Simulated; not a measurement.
# Ta2P2, PBE with spin-orbit coupling: a self-consistent calculation at fixed positions

Program: an electronic-structure code (development build), plane waves with its own PAW datasets. The cell is strained, with displaced atoms. It was generated, and needn't be a real material.

## Input

Lengths are in Å, energies in eV and positions fractional. Keys for the starting density, mixing and convergence are left out.

```yaml
crystal:
  lattice:
    - [0.003432, 3.294765, -0.001794]
    - [3.310662, 0.003432, 0.003993]
    - [1.650218, 1.652166, -5.710279]
  atoms:
    - { symbol: Ta, position: [0.042188, 0.968451, 0.026286] }
    - { symbol: Ta, position: [0.809618, 0.28251, 0.448514] }
    - { symbol: P, position: [0.55359, 0.501693, 0.9824] }
    - { symbol: P, position: [0.232082, 0.805985, 0.506886] }
kpoints:
  mp_grid: { grid: [6, 6, 3], shift: [0.5, 0.0, 0.5] }
magnetization:
  noncollinear: true
  spin_orbit: true
scf:
  occupations: { method: gaussian, width: 0.1801 }
hamiltonian:
  pseudopotentials: { kind: paw_fr }
  xc: pbe
basis:
  ecutwfc: 420
```

## Result

- Free energy: -21420.3426 eV per cell, -5355.0856 eV per atom (its zero depends on the PAW datasets)
- Energy extrapolated to zero smearing: -21420.3262 eV per cell
- Valence electrons: 36
- k-points at the start of the run: 54
- Spin: spinor wavefunctions, with every site's spin moment under 0.01 μB

Electrons near each atom are the smooth valence density's integral over a sphere (radii in Å: Ta 1.40, P 1.39). The spheres may overlap, only waves up to 11 Å⁻¹ are summed, and the values aren't ionic charges.

| Atom | Electrons |
|---|---|
| Ta 1 | 11.68 |
| Ta 2 | 11.75 |
| P 3 | 5.29 |
| P 4 | 5.39 |

Long-wave Fourier components of the smooth valence density, as its integral over the cell times exp(-iG·r), in electrons:

| h k l | d, Å | Re | Im |
|---|---|---|---|
| 0 0 1 | 5.711 | 0.38 | -4.57 |
| 0 1 0 | 3.182 | 4.21 | -3.57 |
| 0 1 1 | 3.178 | 3.35 | 5.19 |
| 1 0 1 | 3.167 | 3.87 | -7.51 |
| 1 0 0 | 3.165 | 7.73 | 3.35 |
| 0 0 2 | 2.856 | 14.1 | 1.96 |
| 0 1 -1 | 2.501 | 5.88 | 5.38 |
| 0 1 2 | 2.495 | 6.74 | -4.53 |
| 1 0 2 | 2.493 | 1.83 | 1.06 |
| 1 0 -1 | 2.490 | 0.56 | -2.84 |
| 1 1 1 | 2.338 | 0.01 | 0.16 |
| 1 -1 0 | 2.333 | -0.34 | -1.90 |
| 1 1 0 | 2.164 | 8.40 | -2.80 |
| 1 1 2 | 2.163 | 8.78 | -1.54 |

This state isn't known to be the ground state.
